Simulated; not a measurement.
# K6B2P4, a composed functional: a self-consistent calculation at fixed positions

Program: an electronic-structure code (development build), plane waves with its own PAW datasets. The cell is strained, with displaced atoms. It was generated, and needn't be a real material.

## Input

Lengths are in Å, energies in eV and positions fractional. Keys for the starting density, mixing and convergence are left out.

```yaml
crystal:
  lattice:
    - [4.778179, 4.372823, 0.014843]
    - [4.737553, -4.33006, 0.076641]
    - [3.198541, 0.073215, -8.336001]
  atoms:
    - { symbol: K, position: [0.159872, 0.2526, 0.505807] }
    - { symbol: K, position: [0.750939, 0.847145, 0.975456] }
    - { symbol: K, position: [0.842856, 0.741399, 0.487454] }
    - { symbol: K, position: [0.246541, 0.16006, 0.025394] }
    - { symbol: B, position: [0.729784, 0.272276, 0.755388] }
    - { symbol: B, position: [0.280768, 0.714952, 0.24824] }
    - { symbol: K, position: [0.352193, 0.659954, 0.751471] }
    - { symbol: K, position: [0.641644, 0.331895, 0.261593] }
    - { symbol: P, position: [0.591219, 0.14932, 0.641918] }
    - { symbol: P, position: [0.846812, 0.404063, 0.867076] }
    - { symbol: P, position: [0.399087, 0.845941, 0.3674] }
    - { symbol: P, position: [0.155809, 0.581897, 0.150236] }
kpoints:
  mp_grid: { grid: [3, 3, 2], shift: [0.5, 0.0, 0.5] }
magnetization:
  spin_polarized: false
scf:
  occupations: { method: cold, width: 0.012 }
  lower_state_search: "off"
hamiltonian:
  pseudopotentials: { kind: paw }
  xc: { exchange: { rpbe: 0.68, b88: 0.32 }, correlation: pbe }
basis:
  ecutwfc: 420
```

## Result

- Free energy: -12606.7095 eV per cell, -1050.5591 eV per atom (its zero depends on the PAW datasets)
- Energy extrapolated to zero smearing: -12606.7095 eV per cell
- Valence electrons: 80
- k-points at the start of the run: 9
- Spin: not polarised

Electrons near each atom are the smooth valence density's integral over a sphere (radii in Å: K 1.40, B 1.15, P 1.39). The spheres may overlap, only waves up to 11 Å⁻¹ are summed, and the values aren't ionic charges.

| Atom | Electrons |
|---|---|
| K 1 | 7.85 |
| K 2 | 7.85 |
| K 3 | 7.85 |
| K 4 | 7.85 |
| B 5 | 2.95 |
| B 6 | 3.05 |
| K 7 | 7.84 |
| K 8 | 7.84 |
| P 9 | 4.59 |
| P 10 | 4.67 |
| P 11 | 4.61 |
| P 12 | 4.75 |

Long-wave Fourier components of the smooth valence density, as the integral over the cell of the density times exp(-iG·r), in electrons:

| h k l | d, Å | Re | Im |
|---|---|---|---|
| 0 0 1 | 8.366 | -0.79 | -0.51 |
| 1 0 0 | 6.239 | -3.92 | -0.48 |
| 0 1 0 | 6.217 | -3.13 | -0.67 |
| 1 0 1 | 5.752 | -3.85 | 0.01 |
| 0 1 1 | 5.662 | 0.96 | 0.18 |
| 1 1 1 | 4.669 | 1.15 | 0.41 |
| 0 1 -1 | 4.511 | 2.88 | -0.56 |
| 1 0 -1 | 4.484 | 1.68 | 0.23 |
| 1 1 0 | 4.458 | -5.38 | 0.67 |
| 1 -1 0 | 4.351 | 0.92 | 0.59 |
| 0 0 2 | 4.183 | 5.93 | 1.81 |
| 1 0 2 | 3.973 | 7.90 | 0.25 |
| 0 1 2 | 3.920 | 8.13 | -0.62 |
| 1 -1 1 | 3.883 | -8.06 | 0.87 |

This state isn't known to be the ground state.
